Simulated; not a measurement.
# Ba3As2O8N, r2SCAN: a self-consistent calculation at fixed positions

Program: an electronic-structure code (development build), plane waves with its own PAW datasets. The cell is a crystal's, with a point defect. It was generated, and needn't be a real material.

## Input

Lengths are in Å, energies in eV and positions fractional. Keys for the starting density, mixing and convergence are left out.

```yaml
crystal:
  lattice:
    - [3.044233, 5.078853, -0.008045]
    - [-2.895512, 4.992989, -0.039765]
    - [-0.010774, -3.391041, 6.96772]
  atoms:
    - { symbol: Ba, position: [0.993295, 0.993907, 0.999466] }
    - { symbol: Ba, position: [0.203634, 0.209898, 0.619077] }
    - { symbol: Ba, position: [0.767129, 0.802981, 0.375707] }
    - { symbol: As, position: [0.387735, 0.426194, 0.217788] }
    - { symbol: As, position: [0.587836, 0.595058, 0.784527] }
    - { symbol: O, position: [0.280086, 0.760613, 0.287853] }
    - { symbol: O, position: [0.268403, 0.270088, 0.296838] }
    - { symbol: O, position: [0.758313, 0.262613, 0.308695] }
    - { symbol: O, position: [0.72662, 0.240598, 0.690796] }
    - { symbol: O, position: [0.248375, 0.716696, 0.709608] }
    - { symbol: O, position: [0.719885, 0.724317, 0.686508] }
    - { symbol: O, position: [0.330419, 0.323056, 0.973704] }
    - { symbol: O, position: [0.677229, 0.669958, 0.011385] }
    - { symbol: "N", position: [0.551414, 0.953426, 0.012985] }
kpoints:
  mp_grid: { grid: [4, 4, 3], shift: [0.0, 0.0, 0.0] }
magnetization:
  spin_polarized: false
scf:
  occupations: { method: tetrahedron }
  lower_state_search: "off"
hamiltonian:
  pseudopotentials: { kind: paw }
  xc: r2scan
total_charge: -1
basis:
  ecutwfc: 500
```

## Result

- Free energy: -32548.9379 eV per cell, -2324.9241 eV per atom (its zero depends on the PAW datasets)
- Valence electrons: 114
- k-points at the start of the run: 26
- Spin: not polarised

Electrons near each atom are the smooth valence density's integral over a sphere (radii in Å: Ba 1.40, As 1.40, O 0.95, N 1.02). The spheres may overlap, only waves up to 11 Å⁻¹ are summed, and the values aren't ionic charges.

| Atom | Electrons |
|---|---|
| Ba 1 | 7.44 |
| Ba 2 | 7.39 |
| Ba 3 | 7.40 |
| As 4 | 16.35 |
| As 5 | 16.91 |
| O 6 | 5.87 |
| O 7 | 5.76 |
| O 8 | 5.68 |
| O 9 | 5.76 |
| O 10 | 5.79 |
| O 11 | 5.74 |
| O 12 | 5.81 |
| O 13 | 6.14 |
| N 14 | 5.16 |

Long-wave Fourier components of the smooth valence density, as its integral over the cell times exp(-iG·r), in electrons:

| h k l | d, Å | Re | Im |
|---|---|---|---|
| 0 0 1 | 6.951 | 7.46 | -0.24 |
| 1 0 0 | 5.034 | -23.6 | 0.49 |
| 1 1 -1 | 4.905 | -21.1 | 0.37 |
| 0 1 0 | 4.892 | -14.3 | 2.35 |
| 1 0 -1 | 4.631 | 6.53 | 0.13 |
| 0 1 -1 | 4.571 | 12.3 | 3.71 |
| 1 1 0 | 4.516 | 5.42 | -0.08 |
| 1 0 1 | 3.684 | -21.9 | -1.05 |
| 1 1 -2 | 3.639 | -23.7 | -0.46 |
| 0 1 1 | 3.602 | -13.8 | 1.55 |
| 0 0 2 | 3.476 | -24.9 | -0.33 |
| 1 0 -2 | 3.242 | 18.2 | 5.03 |
| 0 1 -2 | 3.239 | 24.5 | -0.57 |
| 1 1 1 | 3.196 | 17.7 | 1.58 |

This state isn't known to be the ground state.
